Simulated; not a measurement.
# Ti5Gd, PBE: a self-consistent calculation at fixed positions

Program: an electronic-structure code (development build), plane waves with its own PAW datasets. The cell is a known structure type with other elements put in, at an estimated volume. It was generated, and needn't be a real material.

## Input

Lengths are in Å, energies in eV and positions fractional. Keys for the starting density, mixing and convergence are left out.

```yaml
crystal:
  lattice:
    - [5.31129227, 0.0, 0.0]
    - [-2.65564613, 4.59971899, 0.0]
    - [0.0, 0.0, 4.27152092]
  atoms:
    - { symbol: Ti, position: [0.5, 0.0, 0.5], spin: 1.0 }
    - { symbol: Ti, position: [0.5, 0.5, 0.5], spin: 1.0 }
    - { symbol: Ti, position: [0.0, 0.5, 0.5], spin: 1.0 }
    - { symbol: Ti, position: [0.3333, 0.6667, 0.0], spin: 1.0 }
    - { symbol: Ti, position: [0.6666, 0.3333, 0.0], spin: 1.0 }
    - { symbol: Gd, position: [0.0, 0.0, 0.0], spin: 7.0 }
kpoints:
  mp_grid: { grid: [4, 4, 4], shift: [0.0, 0.0, 0.5] }
magnetization:
  spin_polarized: true
scf:
  occupations: { method: cold, width: 0.0251 }
hamiltonian:
  pseudopotentials: { kind: paw }
  xc: pbe
basis:
  ecutwfc: 420
```

## Result

- Free energy: -21827.7334 eV per cell, -3637.9556 eV per atom (its zero depends on the PAW datasets)
- Energy extrapolated to zero smearing: -21827.7334 eV per cell
- Valence electrons: 78
- k-points at the start of the run: 14
- Spin: collinear
- Total spin moment of the cell: about 8.1 μB

Electrons near each atom are the smooth valence density's integral over a sphere (radii in Å: Ti 1.40, Gd 1.40). The spheres may overlap, only waves up to 11 Å⁻¹ are summed, and the values aren't ionic charges. The spin moments are the program's own, from other spheres that don't overlap.

| Atom | Electrons | Spin moment, μB |
|---|---|---|
| Ti 1 | 11.31 | 0.05 |
| Ti 2 | 11.31 | 0.05 |
| Ti 3 | 11.31 | 0.05 |
| Ti 4 | 11.29 | 0.07 |
| Ti 5 | 11.29 | 0.07 |
| Gd 6 | 15.88 | 7.15 |

Long-wave Fourier components of the smooth valence density, as its integral over the cell times exp(-iG·r), in electrons:

| h k l | d, Å | Re | Im |
|---|---|---|---|
| 0 1 0 | 4.600 | -5.21 | 0.00 |
| 1 0 0 | 4.600 | -5.22 | 0.00 |
| 1 -1 0 | 4.600 | -5.22 | 0.00 |
| 0 0 1 | 4.271 | 4.18 | 0.00 |
| 0 1 1 | 3.130 | 10.9 | 0.00 |
| 0 1 -1 | 3.130 | 10.9 | 0.00 |
| 1 0 1 | 3.130 | 10.9 | 0.00 |
| 1 0 -1 | 3.130 | 10.9 | 0.00 |
| 1 -1 1 | 3.130 | 10.9 | 0.00 |
| 1 -1 -1 | 3.130 | 10.9 | 0.00 |
| 1 1 0 | 2.656 | 15.9 | 0.00 |
| 1 -2 0 | 2.656 | 15.9 | 0.00 |
| 2 -1 0 | 2.656 | 15.9 | 0.01 |
| 0 2 0 | 2.300 | 19.2 | 0.00 |

This state isn't known to be the ground state.
